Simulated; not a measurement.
# Pr4KC3S8, a composed functional: a self-consistent calculation at fixed positions

Program: an electronic-structure code (development build), plane waves with its own PAW datasets. The cell is a crystal's, with a point defect. It was generated, and needn't be a real material.

## Input

Lengths are in Å, energies in eV and positions fractional. Keys for the starting density, mixing and convergence are left out.

```yaml
crystal:
  lattice:
    - [6.469983, 0.004346, -0.123603]
    - [0.004788, 7.344148, 0.191]
    - [-1.151402, 0.178798, 6.708903]
  atoms:
    - { symbol: Pr, position: [0.826509, 0.048731, 0.206984] }
    - { symbol: Pr, position: [0.202836, 0.570216, 0.282994] }
    - { symbol: Pr, position: [0.232909, 0.938326, 0.811684] }
    - { symbol: Pr, position: [0.775264, 0.462331, 0.727357] }
    - { symbol: K, position: [0.408674, 0.131981, 0.435019] }
    - { symbol: C, position: [0.610905, 0.652943, 0.102818] }
    - { symbol: C, position: [0.575872, 0.84987, 0.56589] }
    - { symbol: C, position: [0.409596, 0.333897, 0.923749] }
    - { symbol: S, position: [0.41357, 0.610741, 0.729497] }
    - { symbol: S, position: [0.566995, 0.138865, 0.787045] }
    - { symbol: S, position: [0.586516, 0.366892, 0.296905] }
    - { symbol: S, position: [0.426555, 0.857976, 0.230262] }
    - { symbol: S, position: [0.060238, 0.220045, 0.484121] }
    - { symbol: S, position: [0.912499, 0.711285, 0.990654] }
    - { symbol: S, position: [0.940959, 0.745321, 0.5119] }
    - { symbol: S, position: [0.079693, 0.260984, 0.003963] }
kpoints:
  mp_grid: { grid: [3, 3, 3], shift: [0.0, 0.0, 0.5] }
magnetization:
  spin_polarized: false
scf:
  occupations: { method: fermi_dirac }
  lower_state_search: "off"
hamiltonian:
  pseudopotentials: { kind: paw }
  xc:
    exchange: { pbe: { weight: 1.0, kappa: 1.113, mu: 0.2543 } }
    correlation: pbe
basis:
  ecutwfc: 420
```

## Result

- Free energy: -37509.0880 eV per cell, -2344.3180 eV per atom (its zero depends on the PAW datasets)
- Energy extrapolated to zero smearing: -37508.2358 eV per cell
- Valence electrons: 121
- k-points at the start of the run: 14
- Spin: not polarised

Electrons near each atom are the smooth valence density's integral over a sphere (radii in Å: Pr 1.40, K 1.40, C 1.06, S 1.32). The spheres may overlap, only waves up to 11 Å⁻¹ are summed, and the values aren't ionic charges.

| Atom | Electrons |
|---|---|
| Pr 1 | 10.44 |
| Pr 2 | 10.46 |
| Pr 3 | 10.42 |
| Pr 4 | 10.48 |
| K 5 | 8.54 |
| C 6 | 3.17 |
| C 7 | 3.20 |
| C 8 | 3.21 |
| S 9 | 5.30 |
| S 10 | 5.48 |
| S 11 | 5.34 |
| S 12 | 5.44 |
| S 13 | 5.47 |
| S 14 | 5.43 |
| S 15 | 5.32 |
| S 16 | 5.35 |

Long-wave Fourier components of the smooth valence density, as its integral over the cell times exp(-iG·r), in electrons:

| h k l | d, Å | Re | Im |
|---|---|---|---|
| 0 1 0 | 7.336 | 1.94 | -0.72 |
| 0 0 1 | 6.679 | -1.71 | -2.30 |
| 1 0 0 | 6.356 | -4.14 | -2.96 |
| 1 0 -1 | 5.109 | 5.13 | 4.66 |
| 0 1 1 | 5.074 | -0.94 | -0.58 |
| 1 1 0 | 4.830 | 0.92 | -1.71 |
| 0 1 -1 | 4.814 | 0.17 | 4.68 |
| 1 -1 0 | 4.778 | -4.71 | -6.61 |
| 1 -1 -1 | 4.256 | -17.7 | 3.22 |
| 1 0 1 | 4.224 | 2.67 | -1.30 |
| 1 1 -1 | 4.131 | -13.1 | -0.66 |
| 1 1 1 | 3.727 | 22.8 | -2.63 |
| 0 2 0 | 3.668 | 3.54 | -7.71 |
| 1 -1 1 | 3.598 | 23.5 | 1.33 |

This state isn't known to be the ground state.
